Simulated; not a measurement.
# Bi2O4Br2Sr2, r2SCAN: a self-consistent calculation at fixed positions

Program: an electronic-structure code (development build), plane waves with its own PAW datasets. The cell is a slab in vacuum. It was generated, and needn't be a real material.

## Input

Lengths are in Å, energies in eV and positions fractional. Keys for the starting density, mixing and convergence are left out.

```yaml
crystal:
  lattice:
    - [5.677057, 0.0, 0.0]
    - [-0.018197, -7.017214, 0.0]
    - [0.0, 0.0, 16.099949]
  atoms:
    - { symbol: Bi, position: [0.735768, 0.979795, 0.130706] }
    - { symbol: Bi, position: [0.24931, 0.257727, 0.081225] }
    - { symbol: O, position: [0.009335, 0.191247, 0.191214] }
    - { symbol: O, position: [0.473434, 0.990394, 0.033696] }
    - { symbol: O, position: [0.031782, 0.058935, 0.025652] }
    - { symbol: O, position: [0.537663, 0.153429, 0.171976] }
    - { symbol: Br, position: [0.722877, 0.535099, 0.022271] }
    - { symbol: Br, position: [0.293573, 0.703698, 0.189161] }
    - { symbol: Sr, position: [0.77563, 0.418844, 0.222799] }
    - { symbol: Sr, position: [0.243529, 0.116251, 0.302841] }
kpoints:
  mp_grid: { grid: [3, 3, 1], shift: [0.5, 0.5, 0.0] }
magnetization:
  spin_polarized: false
scf:
  occupations: { method: fermi_dirac, width: 0.028 }
  lower_state_search: "off"
hamiltonian:
  pseudopotentials: { kind: paw }
  xc: r2scan
basis:
  ecutwfc: 500
```

## Result

- Free energy: -39791.5715 eV per cell, -3979.1571 eV per atom (its zero depends on the PAW datasets)
- Energy extrapolated to zero smearing: -39791.5559 eV per cell
- Valence electrons: 88
- k-points at the start of the run: 5
- Spin: not polarised

Electrons near each atom are the smooth valence density's integral over a sphere (radii in Å: Bi 1.40, O 0.95, Br 1.40, Sr 1.40). The spheres may overlap, only waves up to 11 Å⁻¹ are summed, and the values aren't ionic charges.

| Atom | Electrons |
|---|---|
| Bi 1 | 13.26 |
| Bi 2 | 12.73 |
| O 3 | 5.77 |
| O 4 | 5.48 |
| O 5 | 5.51 |
| O 6 | 5.93 |
| Br 7 | 6.01 |
| Br 8 | 6.05 |
| Sr 9 | 8.16 |
| Sr 10 | 8.01 |

Long-wave Fourier components of the smooth valence density, as the integral over the cell of the density times exp(-iG·r), in electrons:

| h k l | d, Å | Re | Im |
|---|---|---|---|
| 0 0 1 | 16.100 | 47.6 | -56.3 |
| 0 0 2 | 8.050 | -3.95 | -41.6 |
| 0 1 0 | 7.017 | 20.0 | -25.3 |
| 0 1 1 | 6.433 | -5.94 | -23.2 |
| 0 1 -1 | 6.433 | 29.6 | 0.82 |
| 1 0 0 | 5.677 | -1.80 | -0.85 |
| 0 0 3 | 5.367 | -7.52 | -11.1 |
| 1 0 1 | 5.354 | -3.02 | 3.81 |
| 1 0 -1 | 5.354 | -1.98 | 2.57 |
| 0 1 2 | 5.290 | -7.28 | -7.62 |
| 0 1 -2 | 5.290 | 14.0 | 14.3 |
| 1 0 2 | 4.639 | 4.17 | 1.52 |
| 1 0 -2 | 4.639 | -8.02 | -4.63 |
| 1 -1 0 | 4.419 | 7.33 | 1.32 |

This state isn't known to be the ground state.
